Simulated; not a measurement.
# ZnSm, a composed functional: a self-consistent calculation at fixed positions

Program: an electronic-structure code (development build), plane waves with its own PAW datasets. The cell is a known structure type with other elements put in, then strained and with its atoms displaced. It was generated, and needn't be a real material.

## Input

Lengths are in Å, energies in eV and positions fractional. Keys for the starting density, mixing and convergence are left out.

```yaml
crystal:
  lattice:
    - [3.545421, -0.001944, -0.003327]
    - [-0.001944, 3.565492, -0.001503]
    - [-0.003327, -0.001503, 3.574764]
  atoms:
    - { symbol: Zn, position: [0.04232, 0.024713, 0.0227] }
    - { symbol: Sm, position: [0.515991, 0.553462, 0.537693] }
kpoints:
  mp_grid: { grid: [5, 5, 5], shift: [0.0, 0.5, 0.0] }
magnetization:
  spin_polarized: false
scf:
  occupations: { method: fermi_dirac, width: 0.0324 }
  lower_state_search: standard
hamiltonian:
  pseudopotentials: { kind: paw }
  xc: { exchange: r2scan, correlation: pbe }
basis:
  ecutwfc: 500
```

## Result

- Free energy: -11577.6319 eV per cell, -5788.8160 eV per atom (its zero depends on the PAW datasets)
- Energy extrapolated to zero smearing: -11577.6220 eV per cell
- Valence electrons: 28
- k-points at the start of the run: 63
- Spin: not polarised

Electrons near each atom are the smooth valence density's integral over a sphere (radii in Å: Zn 1.40, Sm 1.40). The spheres may overlap, only waves up to 11 Å⁻¹ are summed, and the values aren't ionic charges.

| Atom | Electrons |
|---|---|
| Zn 1 | 11.32 |
| Sm 2 | 13.80 |

Long-wave Fourier components of the smooth valence density, as its integral over the cell times exp(-iG·r), in electrons:

| h k l | d, Å | Re | Im |
|---|---|---|---|
| 0 0 1 | 3.575 | -0.60 | 1.05 |
| 0 1 0 | 3.566 | -0.35 | 1.90 |
| 1 0 0 | 3.545 | -1.03 | -1.44 |
| 0 1 -1 | 2.526 | 14.7 | -0.81 |
| 0 1 1 | 2.523 | 13.3 | -6.12 |
| 1 0 -1 | 2.520 | 14.6 | 0.04 |
| 1 -1 0 | 2.515 | 14.5 | 0.83 |
| 1 0 1 | 2.515 | 13.7 | -5.38 |
| 1 1 0 | 2.513 | 13.4 | -6.11 |
| 1 -1 -1 | 2.058 | 1.53 | -2.32 |
| 1 1 -1 | 2.058 | 0.83 | -0.69 |
| 1 -1 1 | 2.057 | 0.76 | -1.61 |
| 1 1 1 | 2.054 | 1.16 | -0.02 |
| 0 0 2 | 1.787 | 9.16 | -3.48 |

This state isn't known to be the ground state.
